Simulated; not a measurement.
# Nb6S6C3, PBE: a self-consistent calculation at fixed positions

Program: an electronic-structure code (development build), plane waves with its own PAW datasets. The cell is a slab in vacuum. It was generated, and needn't be a real material.

## Input

Lengths are in Å, energies in eV and positions fractional. Keys for the starting density, mixing and convergence are left out.

```yaml
crystal:
  lattice:
    - [8.736961, 0.0, 0.0]
    - [0.124643, -3.413459, 0.0]
    - [0.0, 0.0, 17.432949]
  atoms:
    - { symbol: Nb, position: [0.125978, 0.424499, 0.080399] }
    - { symbol: Nb, position: [0.151263, 0.886605, 0.250827] }
    - { symbol: Nb, position: [0.150986, 0.449092, 0.41827] }
    - { symbol: Nb, position: [0.878477, 0.922391, 0.131572] }
    - { symbol: Nb, position: [0.862796, 0.429706, 0.304614] }
    - { symbol: Nb, position: [0.887149, 0.905099, 0.473] }
    - { symbol: S, position: [0.675229, 0.421534, 0.083895] }
    - { symbol: S, position: [0.692628, 0.930597, 0.242798] }
    - { symbol: S, position: [0.699438, 0.424748, 0.403847] }
    - { symbol: S, position: [0.341807, 0.90631, 0.140738] }
    - { symbol: S, position: [0.340354, 0.412789, 0.300009] }
    - { symbol: S, position: [0.360091, 0.950935, 0.464792] }
    - { symbol: C, position: [0.984567, 0.91164, 0.027883] }
    - { symbol: C, position: [0.022747, 0.447134, 0.180432] }
    - { symbol: C, position: [0.01079, 0.940401, 0.354217] }
kpoints:
  mp_grid: { grid: [2, 5, 1], shift: [0.5, 0.0, 0.0] }
magnetization:
  spin_polarized: false
scf:
  occupations: { method: fermi_dirac }
  lower_state_search: "off"
hamiltonian:
  pseudopotentials: { kind: paw }
  xc: pbe
basis:
  ecutwfc: 420
```

## Result

- Free energy: -33481.3764 eV per cell, -2232.0918 eV per atom (its zero depends on the PAW datasets)
- Energy extrapolated to zero smearing: -33481.2488 eV per cell
- Valence electrons: 126
- k-points at the start of the run: 5
- Spin: not polarised

Electrons near each atom are the smooth valence density's integral over a sphere (radii in Å: Nb 1.40, S 1.32, C 1.06). The spheres may overlap, only waves up to 11 Å⁻¹ are summed, and the values aren't ionic charges.

| Atom | Electrons |
|---|---|
| Nb 1 | 11.45 |
| Nb 2 | 11.39 |
| Nb 3 | 11.14 |
| Nb 4 | 11.57 |
| Nb 5 | 11.49 |
| Nb 6 | 11.10 |
| S 7 | 5.13 |
| S 8 | 5.37 |
| S 9 | 5.41 |
| S 10 | 5.20 |
| S 11 | 5.29 |
| S 12 | 5.13 |
| C 13 | 3.59 |
| C 14 | 3.96 |
| C 15 | 3.80 |

Long-wave Fourier components of the smooth valence density, as its integral over the cell times exp(-iG·r), in electrons:

| h k l | d, Å | Re | Im |
|---|---|---|---|
| 0 0 1 | 17.433 | -8.29 | -79.4 |
| 1 0 0 | 8.731 | 42.9 | -1.45 |
| 0 0 2 | 8.716 | 0.45 | -0.51 |
| 1 0 1 | 7.807 | -1.25 | -26.5 |
| 1 0 -1 | 7.807 | 1.78 | 25.2 |
| 1 0 2 | 6.169 | 3.41 | -0.95 |
| 1 0 -2 | 6.169 | 2.01 | 2.09 |
| 0 0 3 | 5.811 | -9.03 | -26.4 |
| 1 0 3 | 4.838 | -2.13 | -11.3 |
| 1 0 -3 | 4.838 | -0.40 | 9.80 |
| 2 0 0 | 4.366 | -9.02 | 3.13 |
| 0 0 4 | 4.358 | -1.30 | -1.50 |
| 2 0 1 | 4.235 | 4.90 | -0.80 |
| 2 0 -1 | 4.235 | 4.95 | -17.7 |

This state isn't known to be the ground state.
